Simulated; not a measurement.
# LaSi2Pd2, r2SCAN: a self-consistent calculation at fixed positions

Program: an electronic-structure code (development build), plane waves with its own PAW datasets. The cell is a crystal's, with a point defect. It was generated, and needn't be a real material.

## Input

Lengths are in Å, energies in eV and positions fractional. Keys for the starting density, mixing and convergence are left out.

```yaml
crystal:
  lattice:
    - [-0.001268, 4.37818, -0.001785]
    - [4.375129, -0.001268, 0.000558]
    - [2.186288, 2.190514, -5.04899]
  atoms:
    - { symbol: La, position: [0.071558, 0.087777, 0.944791] }
    - { symbol: Si, position: [0.754296, 0.263144, 0.499254] }
    - { symbol: Pd, position: [0.234375, 0.758927, 0.493199] }
    - { symbol: Pd, position: [0.346198, 0.398812, 0.261023] }
    - { symbol: Si, position: [0.57325, 0.625694, 0.771979] }
kpoints:
  mp_grid: { grid: [5, 5, 4], shift: [0.5, 0.5, 0.0] }
magnetization:
  spin_polarized: false
scf:
  occupations: { method: fermi_dirac }
  lower_state_search: "off"
hamiltonian:
  pseudopotentials: { kind: paw }
  xc: r2scan
basis:
  ecutwfc: 500
```

## Result

- Free energy: -21517.0839 eV per cell, -4303.4168 eV per atom (its zero depends on the PAW datasets)
- Energy extrapolated to zero smearing: -21517.0481 eV per cell
- Valence electrons: 55
- k-points at the start of the run: 51
- Spin: not polarised

Electrons near each atom are the smooth valence density's integral over a sphere (radii in Å: La 1.40, Si 1.40, Pd 1.40). The spheres may overlap, only waves up to 11 Å⁻¹ are summed, and the values aren't ionic charges.

| Atom | Electrons |
|---|---|
| La 1 | 8.23 |
| Si 2 | 3.37 |
| Pd 3 | 17.52 |
| Pd 4 | 17.63 |
| Si 5 | 3.44 |

Long-wave Fourier components of the smooth valence density, as the integral over the cell of the density times exp(-iG·r), in electrons:

| h k l | d, Å | Re | Im |
|---|---|---|---|
| 0 0 1 | 5.048 | -11.7 | -10.8 |
| 1 0 1 | 4.018 | -8.14 | 18.4 |
| 1 0 0 | 4.016 | -2.97 | -25.3 |
| 0 1 0 | 4.015 | -7.04 | 1.93 |
| 0 1 1 | 4.014 | -3.35 | -2.60 |
| 1 -1 0 | 3.096 | 3.51 | 2.77 |
| 1 1 1 | 3.094 | 3.22 | -3.66 |
| 1 0 2 | 2.669 | 12.6 | -1.64 |
| 0 1 -1 | 2.668 | 8.18 | -19.8 |
| 0 1 2 | 2.667 | 12.4 | 14.8 |
| 1 0 -1 | 2.667 | 10.8 | 2.94 |
| 1 -1 1 | 2.640 | 16.3 | -6.01 |
| 1 1 2 | 2.638 | 12.8 | -9.39 |
| 1 -1 -1 | 2.638 | 10.3 | 9.47 |

This state isn't known to be the ground state.
